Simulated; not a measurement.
# Sb, PBE: a self-consistent calculation at fixed positions

Program: an electronic-structure code (development build), plane waves with its own PAW datasets. The system is an isolated atom, molecule or cluster in a periodic box.

## Input

Lengths are in Å, energies in eV and positions fractional. Keys for the starting density, mixing and convergence are left out.

```yaml
crystal:
  lattice:
    - [10.180305, 0.0, 0.0]
    - [0.0, 10.180305, 0.0]
    - [0.0, 0.0, 10.180305]
  atoms:
    - { symbol: Sb, position: [0.5, 0.5, 0.5], spin: 3.0 }
kpoints:
  mp_grid: { grid: [1, 1, 1], shift: [0.0, 0.0, 0.0] }
magnetization:
  spin_polarized: true
scf:
  occupations: { method: fermi_dirac }
hamiltonian:
  pseudopotentials: { kind: paw }
  xc: pbe
basis:
  ecutwfc: 420
```

## Result

- Free energy: -6481.7944 eV per cell, -6481.7944 eV per atom (its zero depends on the PAW datasets)
- Energy extrapolated to zero smearing: -6481.7942 eV per cell
- Valence electrons: 15
- k-points at the start of the run: 1
- Spin: collinear
- Total spin moment of the cell: about 3.0 μB

Electrons near each atom are the smooth valence density's integral over a sphere (radii in Å: Sb 1.40). The spheres may overlap, only waves up to 11 Å⁻¹ are summed, and the values aren't ionic charges. The spin moments are the program's own, from other spheres that don't overlap.

| Atom | Electrons | Spin moment, μB |
|---|---|---|
| Sb 1 | 12.82 | 3.00 |

Long-wave Fourier components of the smooth valence density, as its integral over the cell times exp(-iG·r), in electrons:

| h k l | d, Å | Re | Im |
|---|---|---|---|
| 0 0 1 | 10.180 | -14.1 | 0.00 |
| 0 1 0 | 10.180 | -14.1 | 0.00 |
| 1 0 0 | 10.180 | -14.1 | 0.00 |
| 0 1 1 | 7.199 | 13.4 | 0.00 |
| 0 1 -1 | 7.199 | 13.4 | 0.00 |
| 1 0 1 | 7.199 | 13.4 | 0.00 |
| 1 0 -1 | 7.199 | 13.4 | 0.00 |
| 1 1 0 | 7.199 | 13.4 | 0.00 |
| 1 -1 0 | 7.199 | 13.4 | 0.00 |
| 1 1 1 | 5.878 | -12.7 | 0.00 |
| 1 1 -1 | 5.878 | -12.7 | 0.00 |
| 1 -1 1 | 5.878 | -12.7 | 0.00 |
| 1 -1 -1 | 5.878 | -12.7 | 0.00 |
| 0 0 2 | 5.090 | 12.1 | 0.00 |

This state isn't known to be the ground state.
